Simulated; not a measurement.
# Sr4Si6Ag2, r2SCAN: a self-consistent calculation at fixed positions

Program: an electronic-structure code (development build), plane waves with its own PAW datasets. The cell is a known structure type with other elements put in, at an estimated volume, with no exact symmetry. It was generated, and needn't be a real material.

## Input

Lengths are in Å, energies in eV and positions fractional. Keys for the starting density, mixing and convergence are left out.

```yaml
crystal:
  lattice:
    - [-4.17245751, 7.19292591, 0.12162489]
    - [4.1220051, 0.04392016, 4.23788634]
    - [4.3122738, 7.27371056, -0.10988034]
  atoms:
    - { symbol: Sr, position: [0.268075, 0.493568, 0.713965] }
    - { symbol: Sr, position: [0.740504, 0.485859, 0.269426] }
    - { symbol: Sr, position: [0.264517, 0.523283, 0.248859] }
    - { symbol: Sr, position: [0.770682, 0.531202, 0.744994] }
    - { symbol: Si, position: [0.852952, 0.02688, 0.307584] }
    - { symbol: Si, position: [0.182996, 0.048005, 0.687771] }
    - { symbol: Si, position: [0.663583, 0.024094, 0.153754] }
    - { symbol: Si, position: [0.324546, 0.999718, 0.843662] }
    - { symbol: Si, position: [0.152547, 0.021487, 0.133234] }
    - { symbol: Si, position: [0.853371, 0.024894, 0.822595] }
    - { symbol: Ag, position: [0.659988, 0.018292, 0.661813] }
    - { symbol: Ag, position: [0.330444, 0.951966, 0.329682] }
kpoints:
  mp_grid: { grid: [3, 4, 3], shift: [0.0, 0.5, 0.5] }
magnetization:
  spin_polarized: false
scf:
  occupations: { method: gaussian, width: 0.2165 }
  lower_state_search: "off"
hamiltonian:
  pseudopotentials: { kind: paw }
  xc: r2scan
basis:
  ecutwfc: 500
```

## Result

- Free energy: -33266.1554 eV per cell, -2772.1796 eV per atom (its zero depends on the PAW datasets)
- Energy extrapolated to zero smearing: -33266.1292 eV per cell
- Valence electrons: 102
- k-points at the start of the run: 18
- Spin: not polarised

Electrons near each atom are the smooth valence density's integral over a sphere (radii in Å: Sr 1.40, Si 1.40, Ag 1.40). The spheres may overlap, only waves up to 11 Å⁻¹ are summed, and the values aren't ionic charges.

| Atom | Electrons |
|---|---|
| Sr 1 | 8.22 |
| Sr 2 | 8.11 |
| Sr 3 | 8.10 |
| Sr 4 | 8.07 |
| Si 5 | 3.49 |
| Si 6 | 3.65 |
| Si 7 | 3.66 |
| Si 8 | 3.77 |
| Si 9 | 3.61 |
| Si 10 | 3.47 |
| Ag 11 | 18.31 |
| Ag 12 | 18.36 |

Long-wave Fourier components of the smooth valence density, as its integral over the cell times exp(-iG·r), in electrons:

| h k l | d, Å | Re | Im |
|---|---|---|---|
| 1 0 1 | 7.232 | -12.3 | 0.52 |
| 0 0 1 | 5.758 | -15.5 | -0.12 |
| 1 0 0 | 5.706 | -14.6 | -1.07 |
| 0 1 1 | 5.500 | -3.95 | -0.82 |
| 1 -1 0 | 5.442 | -18.1 | 1.83 |
| 0 1 0 | 4.349 | 17.2 | 2.18 |
| 1 -1 -1 | 4.237 | 25.0 | -6.04 |
| 1 0 2 | 3.839 | 22.7 | 1.76 |
| 2 0 1 | 3.793 | 25.0 | 1.05 |
| 1 1 2 | 3.764 | 27.9 | 6.00 |
| 1 1 1 | 3.731 | -16.3 | -7.73 |
| 1 -1 1 | 3.723 | -6.43 | 1.81 |
| 2 -1 1 | 3.709 | 24.5 | -1.53 |
| 0 1 2 | 3.687 | -2.40 | -2.02 |

This state isn't known to be the ground state.
